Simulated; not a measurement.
# CrCH4, a composed functional: a self-consistent calculation at fixed positions

Program: an electronic-structure code (development build), plane waves with its own PAW datasets. The system is an isolated atom, molecule or cluster in a periodic box.

## Input

Lengths are in Å, energies in eV and positions fractional. Keys for the starting density, mixing and convergence are left out.

```yaml
crystal:
  lattice:
    - [9.600155, 0.0, 0.0]
    - [0.0, 10.76581, 0.0]
    - [0.0, 0.0, 9.912202]
  atoms:
    - { symbol: Cr, position: [0.620153314, 0.558318396, 0.513597716], spin: 3 }
    - { symbol: C, position: [0.476610782, 0.453509174, 0.474105771] }
    - { symbol: H, position: [0.379846686, 0.457166635, 0.509824599] }
    - { symbol: H, position: [0.461608271, 0.449429694, 0.367888709] }
    - { symbol: H, position: [0.50942238, 0.338719272, 0.482392407] }
    - { symbol: H, position: [0.549937116, 0.661280728, 0.632111291] }
kpoints:
  mp_grid: { grid: [1, 1, 1], shift: [0, 0, 0] }
magnetization:
  spin_polarized: true
scf:
  occupations: { method: gaussian, width: 0.0506 }
hamiltonian:
  pseudopotentials: { kind: paw }
  xc:
    exchange: pbe
    correlation: pbe
    exx: { coeff: 0.444, omega: 0.275 }
basis:
  ecutwfc: 420
```

## Result

- Free energy: -3688.2155 eV per cell, -614.7026 eV per atom (its zero depends on the PAW datasets)
- Valence electrons: 22
- k-points at the start of the run: 1
- Spin: collinear
- Total spin moment of the cell: about 4.0 μB

Electrons near each atom are the smooth valence density's integral over a sphere (radii in Å: Cr 1.40, C 1.06, H 0.66). The spheres may overlap, only waves up to 11 Å⁻¹ are summed, and the values aren't ionic charges. The spin moments are the program's own, from other spheres that don't overlap.

| Atom | Electrons | Spin moment, μB |
|---|---|---|
| Cr 1 | 13.34 | 2.79 |
| C 2 | 4.56 | -0.03 |
| H 3 | 1.00 | 0.01 |
| H 4 | 0.91 | 0.01 |
| H 5 | 0.69 | 0.01 |
| H 6 | 0.63 | -0.10 |

Long-wave Fourier components of the smooth valence density, as its integral over the cell times exp(-iG·r), in electrons:

| h k l | d, Å | Re | Im |
|---|---|---|---|
| 0 1 0 | 10.766 | -19.0 | 3.21 |
| 0 0 1 | 9.912 | -20.3 | 0.70 |
| 1 0 0 | 9.600 | -17.2 | 7.81 |
| 0 1 1 | 7.292 | 16.1 | -3.14 |
| 0 1 -1 | 7.292 | 19.3 | -2.58 |
| 1 1 0 | 7.165 | 11.1 | -8.80 |
| 1 -1 0 | 7.165 | 18.5 | -4.91 |
| 1 0 1 | 6.896 | 14.5 | -7.76 |
| 1 0 -1 | 6.896 | 17.0 | -7.12 |
| 1 1 1 | 5.807 | -7.87 | 7.84 |
| 1 1 -1 | 5.807 | -12.7 | 8.72 |
| 1 -1 1 | 5.807 | -17.5 | 5.34 |
| 1 -1 -1 | 5.807 | -16.8 | 4.51 |
| 0 2 0 | 5.383 | 12.4 | -5.23 |

This state isn't known to be the ground state.
